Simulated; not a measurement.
# ISr2N, r2SCAN: a self-consistent calculation at fixed positions

Program: an electronic-structure code (development build), plane waves with its own PAW datasets. The cell is strained, with displaced atoms. It was generated, and needn't be a real material.

## Input

Lengths are in Å, energies in eV and positions fractional. Keys for the starting density, mixing and convergence are left out.

```yaml
crystal:
  lattice:
    - [4.074314, -6.7e-05, -0.000397]
    - [-2.037215, 3.524926, 0.000534]
    - [-0.000722, -2.34918, 7.814551]
  atoms:
    - { symbol: I, position: [0.035234, 0.037466, 0.986732] }
    - { symbol: Sr, position: [0.207952, 0.46103, 0.649856] }
    - { symbol: Sr, position: [0.769177, 0.557193, 0.336094] }
    - { symbol: "N", position: [0.511012, 0.015992, 0.529093] }
kpoints:
  mp_grid: { grid: [5, 5, 3], shift: [0.0, 0.5, 0.5] }
magnetization:
  spin_polarized: false
scf:
  occupations: { method: fermi_dirac, width: 0.0305 }
  lower_state_search: "off"
hamiltonian:
  pseudopotentials: { kind: paw }
  xc: r2scan
basis:
  ecutwfc: 500
```

## Result

- Free energy: -15027.8564 eV per cell, -3756.9641 eV per atom (its zero depends on the PAW datasets)
- Energy extrapolated to zero smearing: -15027.8564 eV per cell
- Valence electrons: 42
- k-points at the start of the run: 38
- Spin: not polarised

Electrons near each atom are the smooth valence density's integral over a sphere (radii in Å: I 1.40, Sr 1.40, N 1.02). The spheres may overlap, only waves up to 11 Å⁻¹ are summed, and the values aren't ionic charges.

| Atom | Electrons |
|---|---|
| I 1 | 15.16 |
| Sr 2 | 8.16 |
| Sr 3 | 8.04 |
| N 4 | 4.70 |

Long-wave Fourier components of the smooth valence density, as its integral over the cell times exp(-iG·r), in electrons:

| h k l | d, Å | Re | Im |
|---|---|---|---|
| 0 0 1 | 7.815 | 1.20 | 1.85 |
| 0 0 2 | 3.907 | 11.6 | 0.03 |
| 1 -1 0 | 3.489 | 8.50 | 0.23 |
| 1 0 0 | 3.488 | 9.12 | -2.11 |
| 0 1 -1 | 3.486 | 9.77 | -4.20 |
| 1 0 -1 | 3.378 | 4.82 | -3.18 |
| 1 -1 1 | 3.378 | 5.77 | -1.14 |
| 0 1 0 | 3.376 | 4.71 | -2.43 |
| 1 -1 -1 | 3.023 | 20.9 | 0.64 |
| 1 0 1 | 3.022 | 20.3 | -1.51 |
| 0 1 -2 | 3.020 | 18.9 | -3.92 |
| 1 0 -2 | 2.819 | 12.8 | -4.66 |
| 1 -1 2 | 2.819 | 13.6 | 4.37 |
| 0 1 1 | 2.818 | 13.0 | -0.65 |

This state isn't known to be the ground state.
